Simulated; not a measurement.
# Pb2CoTeO6, PBE: a self-consistent calculation at fixed positions

Program: an electronic-structure code (development build), plane waves with its own PAW datasets. The cell matches entry 2002812 of the Crystallography Open Database, at 0.977 times its volume per atom.

## Input

Lengths are in Å, energies in eV and positions fractional. Keys for the starting density, mixing and convergence are left out.

```yaml
crystal:
  lattice:
    - [-2.808416, 2.808416, 3.970508]
    - [2.808416, -2.808416, 3.970508]
    - [2.808416, 2.808416, -3.970508]
  atoms:
    - { symbol: Pb, position: [0.25, 0.75, 0.5] }
    - { symbol: Pb, position: [0.75, 0.25, 0.5] }
    - { symbol: Co, position: [0.0, 0.0, 0.0] }
    - { symbol: Te, position: [0.5, 0.5, 0.0] }
    - { symbol: O, position: [0.26145, 0.26145, 0.5229] }
    - { symbol: O, position: [0.26145, 0.73855, 0.0] }
    - { symbol: O, position: [0.73855, 0.73855, 0.4771] }
    - { symbol: O, position: [0.73855, 0.26145, 0.0] }
    - { symbol: O, position: [0.2596, 0.2596, 0.0] }
    - { symbol: O, position: [0.7404, 0.7404, 0.0] }
kpoints:
  mp_grid: { grid: [4, 4, 5], shift: [0.5, 0.5, 0.5] }
magnetization:
  spin_polarized: false
scf:
  occupations: { method: fermi_dirac }
  lower_state_search: "off"
hamiltonian:
  pseudopotentials: { kind: paw }
  xc: pbe
basis:
  ecutwfc: 420
```

## Result

- Free energy: -39317.0380 eV per cell, -3931.7038 eV per atom (its zero depends on the PAW datasets)
- Energy extrapolated to zero smearing: -39316.9787 eV per cell
- Valence electrons: 97
- k-points at the start of the run: 26
- Spin: not polarised

Electrons near each atom are the smooth valence density's integral over a sphere (radii in Å: Pb 1.40, Co 1.39, Te 1.40, O 0.95). The spheres may overlap, only waves up to 11 Å⁻¹ are summed, and the values aren't ionic charges.

| Atom | Electrons |
|---|---|
| Pb 1 | 11.76 |
| Pb 2 | 11.76 |
| Co 3 | 16.60 |
| Te 4 | 15.64 |
| O 5 | 5.74 |
| O 6 | 5.74 |
| O 7 | 5.74 |
| O 8 | 5.74 |
| O 9 | 5.74 |
| O 10 | 5.74 |

Long-wave Fourier components of the smooth valence density, as its integral over the cell times exp(-iG·r), in electrons:

| h k l | d, Å | Re | Im |
|---|---|---|---|
| 1 0 0 | 4.586 | 0.38 | 0.00 |
| 0 1 0 | 4.586 | 0.38 | 0.00 |
| 0 1 -1 | 4.586 | 0.38 | 0.00 |
| 1 0 -1 | 4.586 | 0.38 | 0.00 |
| 0 0 1 | 3.972 | 16.7 | 0.00 |
| 1 -1 0 | 3.972 | 16.7 | 0.00 |
| 1 1 -1 | 3.970 | 16.7 | 0.00 |
| 1 -1 1 | 2.808 | 26.1 | 0.00 |
| 1 -1 -1 | 2.808 | 26.1 | 0.00 |
| 1 1 0 | 2.808 | 26.1 | 0.00 |
| 0 2 -1 | 2.808 | 26.1 | 0.00 |
| 1 1 -2 | 2.808 | 26.1 | 0.00 |
| 2 0 -1 | 2.808 | 26.1 | 0.00 |
| 1 0 1 | 2.395 | 4.18 | 0.00 |

This state isn't known to be the ground state.
